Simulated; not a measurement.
# Co2P2, PBE +U: a self-consistent calculation at fixed positions

Program: an electronic-structure code (development build), plane waves with its own PAW datasets. The cell is a known structure type with other elements put in, at an estimated volume. It was generated, and needn't be a real material.

## Input

Lengths are in Å, energies in eV and positions fractional. Keys for the starting density, mixing and convergence are left out.

```yaml
crystal:
  lattice:
    - [4.90539344, 2.45269672, 2.45269672]
    - [2.45269672, 4.90539344, 2.45269672]
    - [2.45269672, 2.45269672, 4.90539344]
  atoms:
    - { symbol: Co, position: [0.0, 0.0, 0.0], spin: 4.0 }
    - { symbol: Co, position: [0.5, 0.5, 0.5], spin: 4.0 }
    - { symbol: P, position: [0.25, 0.25, 0.25] }
    - { symbol: P, position: [0.75, 0.75, 0.75] }
kpoints:
  mp_grid: { grid: [6, 6, 6], shift: [0.0, 0.0, 0.0] }
magnetization:
  spin_polarized: true
scf:
  occupations: { method: gaussian, width: 0.0131 }
hamiltonian:
  pseudopotentials: { kind: paw }
  xc: pbe
  hubbard:
    projectors: all-electron-ortho-atomic
    sites: [{ species: Co, l: d, u_eff: 6.6 }]
basis:
  ecutwfc: 420
```

## Result

- Free energy: -11757.1315 eV per cell, -2939.2829 eV per atom (its zero depends on the PAW datasets)
- Energy extrapolated to zero smearing: -11757.1314 eV per cell
- Valence electrons: 44
- k-points at the start of the run: 112 (the crystal's symmetry wasn't imposed)
- Spin: collinear
- Total spin moment of the cell: about 3.6 μB

Electrons near each atom are the smooth valence density's integral over a sphere (radii in Å: Co 1.39, P 1.39). The spheres may overlap, only waves up to 11 Å⁻¹ are summed, and the values aren't ionic charges. The spin moments are the program's own, from other spheres that don't overlap.

| Atom | Electrons | Spin moment, μB |
|---|---|---|
| Co 1 | 16.54 | 1.95 |
| Co 2 | 16.54 | 1.95 |
| P 3 | 4.64 | -0.15 |
| P 4 | 4.64 | -0.15 |

Long-wave Fourier components of the smooth valence density, as its integral over the cell times exp(-iG·r), in electrons:

| h k l | d, Å | Re | Im |
|---|---|---|---|
| 0 0 1 | 2.958 | 0.02 | 0.00 |
| 0 1 0 | 2.958 | -0.02 | 0.00 |
| 0 1 1 | 2.832 | 21.3 | 0.00 |
| 1 0 1 | 2.832 | 21.3 | 0.00 |
| 1 1 0 | 2.832 | 21.3 | 0.00 |
| 2 2 2 | 2.832 | 21.3 | 0.00 |
| 1 1 2 | 2.453 | 24.2 | 0.00 |
| 1 2 1 | 2.453 | 24.2 | 0.00 |
| 2 1 1 | 2.453 | 24.3 | 0.00 |
| 2 1 2 | 2.251 | 0.02 | 0.00 |
| 2 2 1 | 2.251 | -0.02 | 0.00 |
| 2 2 3 | 1.888 | 0.10 | 0.00 |
| 2 3 2 | 1.888 | -0.10 | 0.00 |
| 2 3 3 | 1.734 | 16.8 | 0.00 |

This state isn't known to be the ground state.
